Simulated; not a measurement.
# MnSbNi2, PBE: a self-consistent calculation at fixed positions

Program: an electronic-structure code (development build), plane waves with its own PAW datasets. The cell is a known structure type with other elements put in, at an estimated volume. It was generated, and needn't be a real material.

## Input

Lengths are in Å, energies in eV and positions fractional. Keys for the starting density, mixing and convergence are left out.

```yaml
crystal:
  lattice:
    - [0.0, 3.09765411, 3.09765411]
    - [3.09765411, 0.0, 3.09765411]
    - [3.09765411, 3.09765411, 0.0]
  atoms:
    - { symbol: Mn, position: [0.0, 0.0, 0.0], spin: 4.5, spin_axis: [1.0, 0.0, 0.0] }
    - { symbol: Sb, position: [0.5, 0.5, 0.5] }
    - { symbol: Ni, position: [0.25, 0.25, 0.25], spin: 2, spin_axis: [1.0, 0.0, 0.0] }
    - { symbol: Ni, position: [0.75, 0.75, 0.75], spin: 2, spin_axis: [1.0, 0.0, 0.0] }
kpoints:
  mp_grid: { grid: [5, 5, 5], shift: [0.0, 0.0, 0.0] }
magnetization:
  noncollinear: true
  spin_orbit: false
  spin_spiral: { q: [0.0, 0.0, 0.0] }
scf:
  occupations: { method: gaussian, width: 0.021 }
hamiltonian:
  pseudopotentials: { kind: paw }
  xc: pbe
basis:
  ecutwfc: 420
```

## Result

- Free energy: -22063.0730 eV per cell, -5515.7682 eV per atom (its zero depends on the PAW datasets)
- Energy extrapolated to zero smearing: -22063.0728 eV per cell
- Valence electrons: 66
- k-points at the start of the run: 10
- Spin: spinor wavefunctions

Electrons near each atom are the smooth valence density's integral over a sphere (radii in Å: Mn 1.40, Sb 1.40, Ni 1.38). The spheres may overlap, only waves up to 11 Å⁻¹ are summed, and the values aren't ionic charges. The spin moments are the program's own, under a smooth weight round each atom that overlaps its neighbours', so an atom can show some of a neighbour's spin and they needn't add up to the total. Each is in the spiral's frame at its atom.

| Atom | Electrons | Spin moment (x, y, z), μB |
|---|---|---|
| Mn 1 | 14.13 | 3.42, 0.00, 0.00 |
| Sb 2 | 13.14 | -0.01, 0.00, 0.00 |
| Ni 3 | 17.71 | 0.15, 0.00, 0.00 |
| Ni 4 | 17.71 | 0.15, 0.00, 0.00 |

Long-wave Fourier components of the smooth valence density, as its integral over the cell times exp(-iG·r), in electrons:

| h k l | d, Å | Re | Im |
|---|---|---|---|
| 0 0 1 | 3.577 | 1.32 | 0.00 |
| 0 1 0 | 3.577 | 1.32 | 0.00 |
| 1 0 0 | 3.577 | 1.32 | 0.00 |
| 1 1 1 | 3.577 | 1.32 | 0.00 |
| 0 1 1 | 3.098 | -8.06 | 0.00 |
| 1 0 1 | 3.098 | -8.06 | 0.00 |
| 1 1 0 | 3.098 | -8.06 | 0.00 |
| 1 2 1 | 2.190 | 37.2 | 0.00 |
| 2 1 1 | 2.190 | 37.2 | 0.00 |
| 0 1 -1 | 2.190 | 37.2 | 0.00 |
| 1 0 -1 | 2.190 | 37.2 | 0.00 |
| 1 1 2 | 2.190 | 37.2 | 0.00 |
| 1 -1 0 | 2.190 | 37.2 | 0.00 |
| 0 1 2 | 1.868 | 1.63 | 0.00 |

This state isn't known to be the ground state.
